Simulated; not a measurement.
# Al2O2Cl2Ca2H2I2, r2SCAN: a self-consistent calculation at fixed positions

Program: an electronic-structure code (development build), plane waves with its own PAW datasets. The cell is a stack of two films. It was generated, and needn't be a real material.

## Input

Lengths are in Å, energies in eV and positions fractional. Keys for the starting density, mixing and convergence are left out.

```yaml
crystal:
  lattice:
    - [3.659715, 0.00795, -0.087093]
    - [0.025569, 12.412304, -0.061712]
    - [-0.135028, -0.02975, 6.024173]
  atoms:
    - { symbol: Al, position: [0.691546, 0.562315, 0.198115] }
    - { symbol: Al, position: [0.177114, 0.002587, 0.161711] }
    - { symbol: O, position: [0.215193, 0.502186, 0.172508] }
    - { symbol: O, position: [0.676685, 0.063799, 0.192526] }
    - { symbol: Cl, position: [0.171906, 0.672518, 0.284005] }
    - { symbol: Cl, position: [0.724666, 0.898705, 0.05525] }
    - { symbol: Ca, position: [0.563297, 0.416857, 0.775286] }
    - { symbol: Ca, position: [0.090277, 0.097193, 0.493116] }
    - { symbol: H, position: [0.094357, 0.261018, 0.79799] }
    - { symbol: H, position: [0.599853, 0.256669, 0.501545] }
    - { symbol: I, position: [0.572935, 0.923663, 0.774044] }
    - { symbol: I, position: [0.104814, 0.581467, 0.511542] }
kpoints:
  mp_grid: { grid: [5, 2, 3], shift: [0.0, 0.5, 0.0] }
magnetization:
  spin_polarized: false
scf:
  occupations: { method: cold, width: 0.0364 }
  lower_state_search: "off"
hamiltonian:
  pseudopotentials: { kind: paw }
  xc: r2scan
basis:
  ecutwfc: 500
```

## Result

- Free energy: -23095.9069 eV per cell, -1924.6589 eV per atom (its zero depends on the PAW datasets)
- Energy extrapolated to zero smearing: -23095.9069 eV per cell
- Valence electrons: 88
- k-points at the start of the run: 15
- Spin: not polarised

Electrons near each atom are the smooth valence density's integral over a sphere (radii in Å: Al 1.40, O 0.95, Cl 1.28, Ca 1.40, H 0.66, I 1.40). The spheres may overlap, only waves up to 11 Å⁻¹ are summed, and the values aren't ionic charges.

| Atom | Electrons |
|---|---|
| Al 1 | 2.79 |
| Al 2 | 2.69 |
| O 3 | 5.73 |
| O 4 | 5.70 |
| Cl 5 | 7.24 |
| Cl 6 | 7.35 |
| Ca 7 | 8.32 |
| Ca 8 | 8.52 |
| H 9 | 0.57 |
| H 10 | 0.58 |
| I 11 | 16.04 |
| I 12 | 16.18 |

Long-wave Fourier components of the smooth valence density, as its integral over the cell times exp(-iG·r), in electrons:

| h k l | d, Å | Re | Im |
|---|---|---|---|
| 0 1 0 | 12.412 | 1.65 | 11.9 |
| 0 2 0 | 6.206 | 32.3 | -5.92 |
| 0 0 1 | 6.019 | -9.54 | 2.69 |
| 0 1 -1 | 5.437 | 8.65 | -5.23 |
| 0 1 1 | 5.395 | 13.0 | 5.60 |
| 0 2 -1 | 4.342 | 22.8 | 21.2 |
| 0 2 1 | 4.300 | -22.9 | 25.7 |
| 0 3 0 | 4.137 | 0.38 | 13.9 |
| 1 0 0 | 3.657 | -1.35 | -2.93 |
| 1 1 0 | 3.511 | -8.84 | 19.8 |
| 1 -1 0 | 3.504 | -14.2 | 16.4 |
| 0 3 -1 | 3.425 | 7.93 | -3.07 |
| 0 3 1 | 3.394 | -10.7 | -2.33 |
| 1 0 -1 | 3.191 | -7.71 | 27.7 |

This state isn't known to be the ground state.
